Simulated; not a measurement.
# PbTiO3, a composed functional: a self-consistent calculation at fixed positions

Program: an electronic-structure code (development build), plane waves with its own PAW datasets. The cell is strained, with displaced atoms. It was generated, and needn't be a real material.

## Input

Lengths are in Å, energies in eV and positions fractional. Keys for the starting density, mixing and convergence are left out.

```yaml
crystal:
  lattice:
    - [4.005572, -0.019956, 0.050464]
    - [-0.019956, 3.941473, 0.013025]
    - [0.05352, 0.013813, 4.211344]
  atoms:
    - { symbol: Pb, position: [0.001987, 0.989512, 0.986392], spin: 0.0 }
    - { symbol: Ti, position: [0.493954, 0.50002, 0.535665], spin: 1.0 }
    - { symbol: O, position: [0.500439, 0.498743, 0.11502], spin: 0.0 }
    - { symbol: O, position: [0.508905, 0.000913, 0.592199], spin: 0.0 }
    - { symbol: O, position: [0.002505, 0.49642, 0.593466], spin: 0.0 }
kpoints:
  mp_grid: { grid: [3, 3, 3], shift: [0, 0, 0] }
magnetization:
  spin_polarized: true
scf:
  occupations: { method: fermi_dirac, width: 0.0235 }
hamiltonian:
  pseudopotentials: { kind: paw }
  xc:
    exchange: pbe
    correlation: pbe
    exx: { coeff: 0.363, omega: 0.283 }
basis:
  ecutwfc: 420
```

## Result

The hybrid ran on the mesh above. Its free energy and density were then corrected to a 5×5×4 mesh, by adding the change that a PBE run showed between the two meshes.

- Free energy: -16115.8942 eV per cell, -3223.1788 eV per atom (its zero depends on the PAW datasets)
- Valence electrons: 44
- k-points at the start of the run: 14
- Spin: collinear, with every site's spin moment under 0.01 μB

Electrons near each atom are the smooth valence density's integral over a sphere (radii in Å: Pb 1.40, Ti 1.40, O 0.95). The spheres may overlap, only waves up to 11 Å⁻¹ are summed, and the values aren't ionic charges.

| Atom | Electrons |
|---|---|
| Pb 1 | 11.74 |
| Ti 2 | 11.77 |
| O 3 | 5.74 |
| O 4 | 5.75 |
| O 5 | 5.73 |

Long-wave Fourier components of the smooth valence density, as the integral over the cell of the density times exp(-iG·r), in electrons:

| h k l | d, Å | Re | Im |
|---|---|---|---|
| 0 0 1 | 4.210 | -3.74 | 5.02 |
| 1 0 0 | 4.005 | -4.28 | -0.22 |
| 0 1 0 | 3.941 | -4.31 | 0.42 |
| 1 0 1 | 2.939 | 10.7 | 2.12 |
| 0 1 1 | 2.887 | 10.5 | 2.54 |
| 0 1 -1 | 2.868 | 10.4 | -1.45 |
| 1 0 -1 | 2.866 | 10.5 | -2.02 |
| 1 -1 0 | 2.823 | 9.30 | 0.06 |
| 1 1 0 | 2.795 | 9.22 | 0.89 |
| 1 -1 1 | 2.359 | 8.81 | -5.86 |
| 1 1 1 | 2.353 | 8.83 | -4.96 |
| 1 -1 -1 | 2.331 | 9.10 | 3.89 |
| 1 1 -1 | 2.305 | 8.92 | 4.69 |
| 0 0 2 | 2.105 | 12.1 | -10.6 |

This state isn't known to be the ground state. A hybrid can settle in a wrong state on a partly filled d or f shell, so these values are doubtful.
